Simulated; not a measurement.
# P4K4Pd2, PBE: a self-consistent calculation at fixed positions

Program: an electronic-structure code (development build), plane waves with its own PAW datasets. The cell is strained, with displaced atoms. It was generated, and needn't be a real material.

## Input

Lengths are in Å, energies in eV and positions fractional. Keys for the starting density, mixing and convergence are left out.

```yaml
crystal:
  lattice:
    - [6.419723, 0.073104, -0.035164]
    - [3.129924, -7.021255, -0.006302]
    - [0.032646, 0.009577, -6.01543]
  atoms:
    - { symbol: P, position: [0.281735, 0.769793, 0.766435] }
    - { symbol: P, position: [0.714121, 0.227242, 0.247454] }
    - { symbol: P, position: [0.059749, 0.222055, 0.252596] }
    - { symbol: P, position: [0.943533, 0.784792, 0.74763] }
    - { symbol: K, position: [0.423773, 0.15863, 0.757851] }
    - { symbol: K, position: [0.584229, 0.830092, 0.255397] }
    - { symbol: Pd, position: [0.996536, 0.998453, 0.999437] }
    - { symbol: Pd, position: [0.996653, 0.995765, 0.520491] }
    - { symbol: K, position: [0.703025, 0.585036, 0.748012] }
    - { symbol: K, position: [0.2834, 0.425739, 0.25884] }
kpoints:
  mp_grid: { grid: [3, 3, 3], shift: [0.5, 0.5, 0.0] }
magnetization:
  spin_polarized: false
scf:
  occupations: { method: fermi_dirac }
  lower_state_search: "off"
hamiltonian:
  pseudopotentials: { kind: paw }
  xc: pbe
basis:
  ecutwfc: 420
```

## Result

- Free energy: -23121.3363 eV per cell, -2312.1336 eV per atom (its zero depends on the PAW datasets)
- Energy extrapolated to zero smearing: -23121.3267 eV per cell
- Valence electrons: 92
- k-points at the start of the run: 14
- Spin: not polarised

Electrons near each atom are the smooth valence density's integral over a sphere (radii in Å: P 1.39, K 1.40, Pd 1.40). The spheres may overlap, only waves up to 11 Å⁻¹ are summed, and the values aren't ionic charges.

| Atom | Electrons |
|---|---|
| P 1 | 4.80 |
| P 2 | 4.63 |
| P 3 | 4.68 |
| P 4 | 4.98 |
| K 5 | 7.82 |
| K 6 | 7.82 |
| Pd 7 | 17.46 |
| Pd 8 | 17.44 |
| K 9 | 8.05 |
| K 10 | 8.05 |

Long-wave Fourier components of the smooth valence density, as its integral over the cell times exp(-iG·r), in electrons:

| h k l | d, Å | Re | Im |
|---|---|---|---|
| 0 1 0 | 7.056 | 30.3 | 1.30 |
| 0 0 1 | 6.015 | 0.09 | 2.10 |
| 1 0 0 | 5.893 | 21.0 | 0.75 |
| 1 1 0 | 5.793 | 21.5 | 1.30 |
| 0 1 -1 | 4.585 | 8.72 | -2.96 |
| 0 1 1 | 4.571 | -7.45 | 2.34 |
| 1 0 1 | 4.233 | -2.68 | 1.09 |
| 1 1 1 | 4.191 | 2.59 | 1.85 |
| 1 0 -1 | 4.186 | 2.60 | -1.53 |
| 1 1 -1 | 4.155 | -1.59 | -2.46 |
| 1 -1 0 | 3.836 | 32.5 | 0.74 |
| 1 2 0 | 3.754 | 32.0 | 1.76 |
| 0 2 0 | 3.528 | 17.7 | 0.27 |
| 1 -1 1 | 3.247 | 21.2 | 1.25 |

This state isn't known to be the ground state.
